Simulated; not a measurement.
# Hf4TlSn4, HSE06: a self-consistent calculation at fixed positions

Program: an electronic-structure code (development build), plane waves with its own PAW datasets. The cell is a known structure type with other elements put in, at an estimated volume. It was generated, and needn't be a real material.

## Input

Lengths are in Å, energies in eV and positions fractional. Keys for the starting density, mixing and convergence are left out.

```yaml
crystal:
  lattice:
    - [0.0, 4.199154, 0.0]
    - [5.428116, -2.099577, 0.0]
    - [-2.12792, 2.099577, -9.110735]
  atoms:
    - { symbol: Hf, position: [0.10824, 0.83548, 0.619] }
    - { symbol: Hf, position: [0.89176, 0.16452, 0.381] }
    - { symbol: Hf, position: [0.75394, 0.34985, 0.84197] }
    - { symbol: Hf, position: [0.24606, 0.65015, 0.15803] }
    - { symbol: Tl, position: [0.0, 0.0, 0.0] }
    - { symbol: Sn, position: [0.384, 0.3815, 0.6135] }
    - { symbol: Sn, position: [0.616, 0.6185, 0.3865] }
    - { symbol: Sn, position: [0.4622, 0.7747, 0.8503] }
    - { symbol: Sn, position: [0.5378, 0.2253, 0.1497] }
kpoints:
  mp_grid: { grid: [3, 2, 1], shift: [0, 0, 0] }
magnetization:
  spin_polarized: false
scf:
  occupations: { method: fermi_dirac }
hamiltonian:
  pseudopotentials: { kind: paw }
  xc: hse06
basis:
  ecutwfc: 420
```

## Result

The hybrid ran on the mesh above. Its free energy and density were then corrected to a 5×4×2 mesh, by adding the change that a PBE run showed between the two meshes.

- Free energy: -98446.3050 eV per cell, -10938.4783 eV per atom (its zero depends on the PAW datasets)
- Valence electrons: 173
- k-points at the start of the run: 4
- Spin: not polarised

Electrons near each atom are the smooth valence density's integral over a sphere (radii in Å: Hf 1.40, Tl 1.40, Sn 1.40). The spheres may overlap, only waves up to 11 Å⁻¹ are summed, and the values aren't ionic charges.

| Atom | Electrons |
|---|---|
| Hf 1 | 23.73 |
| Hf 2 | 23.73 |
| Hf 3 | 23.74 |
| Hf 4 | 23.74 |
| Tl 5 | 11.67 |
| Sn 6 | 12.54 |
| Sn 7 | 12.54 |
| Sn 8 | 12.60 |
| Sn 9 | 12.60 |

Long-wave Fourier components of the smooth valence density, as its integral over the cell times exp(-iG·r), in electrons:

| h k l | d, Å | Re | Im |
|---|---|---|---|
| 0 0 1 | 9.111 | -1.61 | 0.00 |
| 0 1 0 | 5.286 | -6.28 | 0.00 |
| 0 1 -1 | 5.104 | -2.21 | 0.00 |
| 0 0 2 | 4.555 | -7.85 | 0.00 |
| 0 1 1 | 4.178 | -9.65 | 0.00 |
| 0 1 -2 | 3.920 | -15.2 | 0.00 |
| 1 0 0 | 3.883 | 6.87 | 0.00 |
| 1 -1 1 | 3.883 | 6.87 | 0.00 |
| 1 0 1 | 3.752 | -17.6 | 0.00 |
| 1 -1 0 | 3.752 | -17.6 | 0.00 |
| 1 0 -1 | 3.416 | -9.09 | 0.00 |
| 1 -1 2 | 3.416 | -9.09 | 0.00 |
| 1 0 2 | 3.165 | -50.2 | 0.00 |
| 1 -1 -1 | 3.165 | -50.2 | 0.00 |

This state isn't known to be the ground state.
